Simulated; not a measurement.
# Pd5I2Al, PBE: a self-consistent calculation at fixed positions

Program: an electronic-structure code (development build), plane waves with its own PAW datasets. The cell matches entry 1527794 of the Crystallography Open Database, at 0.978 times its volume per atom.

## Input

Lengths are in Å, energies in eV and positions fractional. Keys for the starting density, mixing and convergence are left out.

```yaml
crystal:
  lattice:
    - [0.0, 4.02203, 0.0]
    - [4.02203, 0.0, 0.0]
    - [2.011015, 2.011015, -9.707168]
  atoms:
    - { symbol: Pd, position: [0.0, 0.0, 0.0], spin: 1, spin_axis: [-0.88831, 0.36254, -0.28189] }
    - { symbol: I, position: [0.18277, 0.18277, 0.63446] }
    - { symbol: I, position: [0.81723, 0.81723, 0.36554] }
    - { symbol: Pd, position: [0.58894, 0.08894, 0.82212], spin: 1, spin_axis: [0.06399, 0.55952, -0.82634] }
    - { symbol: Pd, position: [0.08894, 0.58894, 0.82212], spin: 1, spin_axis: [0.18928, -0.66775, 0.71992] }
    - { symbol: Pd, position: [0.41106, 0.91106, 0.17788], spin: 1, spin_axis: [0.63223, -0.76411, 0.12814] }
    - { symbol: Pd, position: [0.91106, 0.41106, 0.17788], spin: 1, spin_axis: [0.4176, -0.29714, -0.85867] }
    - { symbol: Al, position: [0.5, 0.5, 0.0] }
kpoints:
  mp_grid: { grid: [5, 5, 2], shift: [0.5, 0.5, 0.5] }
magnetization:
  noncollinear: true
  spin_orbit: false
scf:
  occupations: { method: fermi_dirac }
hamiltonian:
  pseudopotentials: { kind: paw }
  xc: pbe
basis:
  ecutwfc: 420
```

## Result

- Free energy: -50430.7201 eV per cell, -6303.8400 eV per atom (its zero depends on the PAW datasets)
- Energy extrapolated to zero smearing: -50430.6613 eV per cell
- Valence electrons: 127
- k-points at the start of the run: 50
- Spin: spinor wavefunctions, with every site's spin moment under 0.01 μB

Electrons near each atom are the smooth valence density's integral over a sphere (radii in Å: Pd 1.40, I 1.40, Al 1.40). The spheres may overlap, only waves up to 11 Å⁻¹ are summed, and the values aren't ionic charges.

| Atom | Electrons |
|---|---|
| Pd 1 | 17.54 |
| I 2 | 15.15 |
| I 3 | 15.15 |
| Pd 4 | 17.45 |
| Pd 5 | 17.45 |
| Pd 6 | 17.45 |
| Pd 7 | 17.45 |
| Al 8 | 2.28 |

Long-wave Fourier components of the smooth valence density, as its integral over the cell times exp(-iG·r), in electrons:

| h k l | d, Å | Re | Im |
|---|---|---|---|
| 0 0 1 | 9.707 | 28.6 | 0.00 |
| 0 0 2 | 4.854 | -23.7 | 0.00 |
| 0 1 0 | 3.938 | 22.7 | 0.00 |
| 0 1 1 | 3.938 | 22.7 | 0.00 |
| 1 0 0 | 3.938 | 22.7 | 0.00 |
| 1 0 1 | 3.938 | 22.7 | 0.00 |
| 0 1 2 | 3.416 | -9.25 | 0.00 |
| 0 1 -1 | 3.416 | -9.25 | 0.00 |
| 1 0 2 | 3.416 | -9.25 | 0.00 |
| 1 0 -1 | 3.416 | -9.25 | 0.00 |
| 0 0 3 | 3.236 | -17.6 | 0.00 |
| 1 1 1 | 2.844 | -13.9 | 0.00 |
| 1 -1 0 | 2.844 | -13.9 | 0.00 |
| 0 1 3 | 2.793 | 26.9 | 0.00 |

This state isn't known to be the ground state.
